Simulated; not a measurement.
# V4O8Zr2, r2SCAN: a self-consistent calculation at fixed positions

Program: an electronic-structure code (development build), plane waves with its own PAW datasets. The cell is a known structure type with other elements put in, at an estimated volume. It was generated, and needn't be a real material.

## Input

Lengths are in Å, energies in eV and positions fractional. Keys for the starting density, mixing and convergence are left out.

```yaml
crystal:
  lattice:
    - [0.0, 4.2190272, 4.2190272]
    - [4.2190272, 0.0, 4.2190272]
    - [4.2190272, 4.2190272, 0.0]
  atoms:
    - { symbol: V, position: [0.5, 0.5, 0.5] }
    - { symbol: V, position: [0.0, 0.5, 0.5] }
    - { symbol: V, position: [0.5, 0.5, 0.0] }
    - { symbol: V, position: [0.5, 0.0, 0.5] }
    - { symbol: O, position: [0.26147, 0.26147, 0.26147] }
    - { symbol: O, position: [0.28441, 0.73853, 0.73853] }
    - { symbol: O, position: [0.26147, 0.26147, 0.71559] }
    - { symbol: O, position: [0.73853, 0.28441, 0.73853] }
    - { symbol: O, position: [0.71559, 0.26147, 0.26147] }
    - { symbol: O, position: [0.73853, 0.73853, 0.73853] }
    - { symbol: O, position: [0.26147, 0.71559, 0.26147] }
    - { symbol: O, position: [0.73853, 0.73853, 0.28441] }
    - { symbol: Zr, position: [0.125, 0.125, 0.125] }
    - { symbol: Zr, position: [0.875, 0.875, 0.875] }
kpoints:
  mp_grid: { grid: [4, 4, 4], shift: [0.0, 0.0, 0.0] }
magnetization:
  spin_polarized: false
scf:
  occupations: { method: fermi_dirac, width: 0.0218 }
  lower_state_search: "off"
hamiltonian:
  pseudopotentials: { kind: paw }
  xc: r2scan
basis:
  ecutwfc: 500
```

## Result

- Free energy: -24618.8357 eV per cell, -1758.4883 eV per atom (its zero depends on the PAW datasets)
- Energy extrapolated to zero smearing: -24618.8183 eV per cell
- Valence electrons: 124
- k-points at the start of the run: 8
- Spin: not polarised

Electrons near each atom are the smooth valence density's integral over a sphere (radii in Å: V 1.40, O 0.95, Zr 1.40). The spheres may overlap, only waves up to 11 Å⁻¹ are summed, and the values aren't ionic charges.

| Atom | Electrons |
|---|---|
| V 1 | 12.98 |
| V 2 | 12.98 |
| V 3 | 12.98 |
| V 4 | 12.98 |
| O 5 | 5.87 |
| O 6 | 5.87 |
| O 7 | 5.87 |
| O 8 | 5.87 |
| O 9 | 5.87 |
| O 10 | 5.87 |
| O 11 | 5.87 |
| O 12 | 5.87 |
| Zr 13 | 10.69 |
| Zr 14 | 10.69 |

Long-wave Fourier components of the smooth valence density, as its integral over the cell times exp(-iG·r), in electrons:

| h k l | d, Å | Re | Im |
|---|---|---|---|
| 0 0 1 | 4.872 | -13.7 | 0.00 |
| 0 1 0 | 4.872 | -13.7 | 0.00 |
| 1 0 0 | 4.872 | -13.7 | 0.00 |
| 1 1 1 | 4.872 | 13.7 | 0.00 |
| 0 1 -1 | 2.983 | 12.5 | 0.00 |
| 1 0 -1 | 2.983 | 12.5 | 0.00 |
| 1 1 2 | 2.983 | -12.5 | 0.00 |
| 1 2 1 | 2.983 | -12.5 | 0.00 |
| 1 -1 0 | 2.983 | 12.5 | 0.00 |
| 2 1 1 | 2.983 | -12.5 | 0.00 |
| 0 1 2 | 2.544 | -20.5 | 0.00 |
| 0 2 1 | 2.544 | -20.5 | 0.00 |
| 1 0 2 | 2.544 | -20.5 | 0.00 |
| 1 1 -1 | 2.544 | 20.5 | 0.00 |

This state isn't known to be the ground state.
